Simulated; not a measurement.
# W3I5Cl, PBE: a self-consistent calculation at fixed positions

Program: an electronic-structure code (development build), plane waves with its own PAW datasets. The cell is a crystal's, with a point defect. It was generated, and needn't be a real material.

## Input

Lengths are in Å, energies in eV and positions fractional. Keys for the starting density, mixing and convergence are left out.

```yaml
crystal:
  lattice:
    - [6.207881, 0.022324, 0.042898]
    - [-3.084608, 5.408793, -0.019376]
    - [0.059756, 0.003335, 8.562062]
  atoms:
    - { symbol: W, position: [0.462206, 0.480599, 0.134673] }
    - { symbol: W, position: [0.019509, 0.493019, 0.847567] }
    - { symbol: W, position: [0.434819, 0.953247, 0.433037] }
    - { symbol: I, position: [0.836179, 0.196464, 0.171128] }
    - { symbol: Cl, position: [0.708065, 0.916333, 0.830847] }
    - { symbol: I, position: [0.818932, 0.668928, 0.454288] }
    - { symbol: I, position: [0.116848, 0.777553, 0.10658] }
    - { symbol: I, position: [0.351545, 0.192293, 0.811521] }
    - { symbol: I, position: [0.10642, 0.277173, 0.482697] }
kpoints:
  mp_grid: { grid: [4, 4, 2], shift: [0.0, 0.5, 0.0] }
magnetization:
  spin_polarized: false
scf:
  occupations: { method: fermi_dirac }
  lower_state_search: "off"
hamiltonian:
  pseudopotentials: { kind: paw }
  xc: pbe
basis:
  ecutwfc: 420
```

## Result

- Free energy: -69779.7362 eV per cell, -7753.3040 eV per atom (its zero depends on the PAW datasets)
- Energy extrapolated to zero smearing: -69779.3924 eV per cell
- Valence electrons: 134
- k-points at the start of the run: 16
- Spin: not polarised

Electrons near each atom are the smooth valence density's integral over a sphere (radii in Å: W 1.40, I 1.40, Cl 1.28). The spheres may overlap, only waves up to 11 Å⁻¹ are summed, and the values aren't ionic charges.

| Atom | Electrons |
|---|---|
| W 1 | 11.72 |
| W 2 | 11.82 |
| W 3 | 11.75 |
| I 4 | 14.99 |
| Cl 5 | 6.08 |
| I 6 | 14.97 |
| I 7 | 15.03 |
| I 8 | 14.94 |
| I 9 | 14.97 |

Long-wave Fourier components of the smooth valence density, as its integral over the cell times exp(-iG·r), in electrons:

| h k l | d, Å | Re | Im |
|---|---|---|---|
| 0 0 1 | 8.561 | 2.32 | -13.8 |
| 0 1 0 | 5.420 | -3.74 | -9.95 |
| 1 0 0 | 5.403 | 14.8 | -7.48 |
| 1 -1 0 | 5.370 | -3.24 | -4.60 |
| 1 0 1 | 4.595 | 9.40 | -8.86 |
| 0 1 1 | 4.581 | 3.49 | -0.62 |
| 0 1 -1 | 4.578 | -13.9 | -1.46 |
| 1 -1 1 | 4.573 | -4.69 | 1.08 |
| 1 0 -1 | 4.544 | -10.4 | -1.30 |
| 1 -1 -1 | 4.526 | -14.8 | -9.20 |
| 0 0 2 | 4.281 | 9.41 | 6.68 |
| 1 0 2 | 3.376 | 11.0 | -6.47 |
| 1 -1 2 | 3.366 | 8.86 | -1.75 |
| 0 1 2 | 3.360 | -1.83 | 17.4 |

This state isn't known to be the ground state.
